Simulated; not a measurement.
# Cr13N13, a composed functional: a self-consistent calculation at fixed positions

Program: an electronic-structure code (development build), plane waves with its own PAW datasets. The cell is a slab in vacuum. It was generated, and needn't be a real material.

## Input

Lengths are in Å, energies in eV and positions fractional. Keys for the starting density, mixing and convergence are left out.

```yaml
crystal:
  lattice:
    - [3.022049, 0.0, 0.0]
    - [1.543111, 2.621175, 0.0]
    - [0.0, 0.0, 47.64695801]
  atoms:
    - { symbol: Cr, position: [0.085394, 0.120524, 0.17839544] }
    - { symbol: Cr, position: [0.468868, 0.375477, 0.22872261] }
    - { symbol: Cr, position: [0.76439, 0.779855, 0.28679909] }
    - { symbol: Cr, position: [0.08608, 0.097941, 0.33661988] }
    - { symbol: Cr, position: [0.447707, 0.376029, 0.38610969] }
    - { symbol: Cr, position: [0.728923, 0.693737, 0.43866038] }
    - { symbol: Cr, position: [0.006928, 0.126063, 0.48744673] }
    - { symbol: Cr, position: [0.378657, 0.420174, 0.54249157] }
    - { symbol: Cr, position: [0.762094, 0.732838, 0.59076307] }
    - { symbol: Cr, position: [0.040815, 0.137856, 0.64248771] }
    - { symbol: Cr, position: [0.308045, 0.426027, 0.69760233] }
    - { symbol: Cr, position: [0.68812, 0.747447, 0.74800965] }
    - { symbol: Cr, position: [0.000624, 0.138886, 0.79714396] }
    - { symbol: "N", position: [0.758766, 0.769644, 0.20666658] }
    - { symbol: "N", position: [0.040997, 0.093217, 0.25408469] }
    - { symbol: "N", position: [0.378506, 0.404248, 0.30636097] }
    - { symbol: "N", position: [0.763333, 0.782906, 0.3619631] }
    - { symbol: "N", position: [0.118422, 0.083677, 0.41398195] }
    - { symbol: "N", position: [0.455225, 0.348578, 0.46349628] }
    - { symbol: "N", position: [0.724635, 0.74246, 0.51475227] }
    - { symbol: "N", position: [0.107512, 0.076792, 0.56838548] }
    - { symbol: "N", position: [0.306807, 0.502281, 0.61967165] }
    - { symbol: "N", position: [0.703908, 0.781885, 0.67002711] }
    - { symbol: "N", position: [0.028583, 0.078854, 0.72300967] }
    - { symbol: "N", position: [0.388166, 0.447389, 0.76818352] }
    - { symbol: "N", position: [0.70366, 0.713674, 0.82160456] }
kpoints:
  mp_grid: { grid: [7, 7, 1], shift: [0.0, 0.0, 0.0] }
magnetization:
  spin_polarized: false
scf:
  occupations: { method: fermi_dirac }
  lower_state_search: "off"
hamiltonian:
  pseudopotentials: { kind: paw }
  xc:
    exchange: { pbe: { weight: 1.0, kappa: 1.159, mu: 0.2544 } }
    correlation: lda
efield:
  axis: 3
  dipole_correction: true
basis:
  ecutwfc: 420
```

## Result

- Free energy: -49547.7442 eV per cell, -1905.6825 eV per atom (its zero depends on the PAW datasets)
- Energy extrapolated to zero smearing: -49546.9849 eV per cell
- Valence electrons: 247
- k-points at the start of the run: 25
- Spin: not polarised

Electrons near each atom are the smooth valence density's integral over a sphere (radii in Å: Cr 1.40, N 1.02). The spheres may overlap, only waves up to 11 Å⁻¹ are summed, and the values aren't ionic charges.

| Atom | Electrons |
|---|---|
| Cr 1 | 13.10 |
| Cr 2 | 14.03 |
| Cr 3 | 13.95 |
| Cr 4 | 13.57 |
| Cr 5 | 13.75 |
| Cr 6 | 13.92 |
| Cr 7 | 13.89 |
| Cr 8 | 13.60 |
| Cr 9 | 13.88 |
| Cr 10 | 13.77 |
| Cr 11 | 13.65 |
| Cr 12 | 14.19 |
| Cr 13 | 13.63 |
| N 14 | 4.96 |
| N 15 | 4.86 |
| N 16 | 5.04 |
| N 17 | 4.99 |
| N 18 | 4.95 |
| N 19 | 5.05 |
| N 20 | 4.87 |
| N 21 | 5.01 |
| N 22 | 4.99 |
| N 23 | 4.88 |
| N 24 | 4.97 |
| N 25 | 5.04 |
| N 26 | 4.59 |

Long-wave Fourier components of the smooth valence density, as its integral over the cell times exp(-iG·r), in electrons:

| h k l | d, Å | Re | Im |
|---|---|---|---|
| 0 0 1 | 47.647 | -101 | -2.11 |
| 0 0 2 | 23.823 | -50.7 | -2.82 |
| 0 0 3 | 15.882 | -2.05 | -2.67 |
| 0 0 4 | 11.912 | 24.1 | 3.20 |
| 0 0 5 | 9.529 | 22.9 | 6.91 |
| 0 0 6 | 7.941 | -0.89 | 0.52 |
| 0 0 7 | 6.807 | -13.0 | -9.43 |
| 0 0 8 | 5.956 | -14.3 | 0.66 |
| 0 0 9 | 5.294 | 1.71 | 0.21 |
| 0 0 10 | 4.765 | 8.12 | 4.24 |
| 0 0 11 | 4.332 | 10.5 | -1.70 |
| 0 0 12 | 3.971 | -4.65 | 6.44 |
| 0 0 13 | 3.665 | -2.45 | -3.38 |
| 0 0 14 | 3.403 | -1.41 | -8.43 |

This state isn't known to be the ground state.
